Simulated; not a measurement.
# Sb6Zn7Na2, PBE: a self-consistent calculation at fixed positions

Program: an electronic-structure code (development build), plane waves with its own PAW datasets. The cell is a crystal's, with a point defect. It was generated, and needn't be a real material.

## Input

Lengths are in Å, energies in eV and positions fractional. Keys for the starting density, mixing and convergence are left out.

```yaml
crystal:
  lattice:
    - [4.495084, -0.010726, -0.006768]
    - [2.238248, 3.892144, -0.001929]
    - [-0.035728, 0.008869, 23.704221]
  atoms:
    - { symbol: Sb, position: [0.696816, 0.674019, 0.749981] }
    - { symbol: Sb, position: [0.304381, 0.377509, 0.249126] }
    - { symbol: Sb, position: [0.68959, 0.624066, 0.089988] }
    - { symbol: Sb, position: [0.36427, 0.373712, 0.584385] }
    - { symbol: Sb, position: [0.679936, 0.630234, 0.416629] }
    - { symbol: Sb, position: [0.37537, 0.265229, 0.918377] }
    - { symbol: Zn, position: [0.639796, 0.655101, 0.612297] }
    - { symbol: Zn, position: [0.338278, 0.351643, 0.109158] }
    - { symbol: Zn, position: [0.68189, 0.684018, 0.888553] }
    - { symbol: Zn, position: [0.603107, 0.686987, 0.192778] }
    - { symbol: Zn, position: [0.313821, 0.364068, 0.704154] }
    - { symbol: Zn, position: [0.699234, 0.613483, 0.305309] }
    - { symbol: Zn, position: [0.314793, 0.296612, 0.809223] }
    - { symbol: Na, position: [0.027819, 0.980931, 0.990625] }
    - { symbol: Na, position: [0.975903, 0.991017, 0.505156] }
kpoints:
  mp_grid: { grid: [5, 5, 1], shift: [0.5, 0.5, 0.0] }
magnetization:
  spin_polarized: false
scf:
  occupations: { method: fermi_dirac }
  lower_state_search: "off"
hamiltonian:
  pseudopotentials: { kind: paw }
  xc: pbe
basis:
  ecutwfc: 420
```

## Result

- Free energy: -65112.0396 eV per cell, -4340.8026 eV per atom (its zero depends on the PAW datasets)
- Energy extrapolated to zero smearing: -65111.9839 eV per cell
- Valence electrons: 192
- k-points at the start of the run: 13
- Spin: not polarised

Electrons near each atom are the smooth valence density's integral over a sphere (radii in Å: Sb 1.40, Zn 1.40, Na 1.40). The spheres may overlap, only waves up to 11 Å⁻¹ are summed, and the values aren't ionic charges.

| Atom | Electrons |
|---|---|
| Sb 1 | 13.10 |
| Sb 2 | 13.07 |
| Sb 3 | 13.31 |
| Sb 4 | 13.26 |
| Sb 5 | 12.92 |
| Sb 6 | 13.28 |
| Zn 7 | 11.26 |
| Zn 8 | 11.21 |
| Zn 9 | 11.19 |
| Zn 10 | 11.21 |
| Zn 11 | 11.14 |
| Zn 12 | 11.11 |
| Zn 13 | 11.17 |
| Na 14 | 8.22 |
| Na 15 | 8.26 |

Long-wave Fourier components of the smooth valence density, as its integral over the cell times exp(-iG·r), in electrons:

| h k l | d, Å | Re | Im |
|---|---|---|---|
| 0 0 1 | 23.704 | 10.2 | 8.22 |
| 0 0 2 | 11.852 | -13.5 | -10.6 |
| 0 0 3 | 7.901 | -8.14 | 10.5 |
| 0 0 4 | 5.926 | -7.48 | -2.00 |
| 0 0 5 | 4.741 | -10.8 | 3.86 |
| 0 0 6 | 3.951 | -47.5 | 11.1 |
| 1 0 0 | 3.902 | -49.0 | 8.97 |
| 0 1 0 | 3.897 | -56.3 | 7.90 |
| 1 1 0 | 3.886 | -43.0 | -8.33 |
| 1 0 -1 | 3.852 | -17.0 | -6.23 |
| 1 0 1 | 3.848 | 8.36 | -11.5 |
| 0 1 1 | 3.846 | 17.8 | -2.04 |
| 0 1 -1 | 3.845 | -9.82 | -14.2 |
| 1 1 -1 | 3.836 | 5.06 | 14.6 |

This state isn't known to be the ground state.
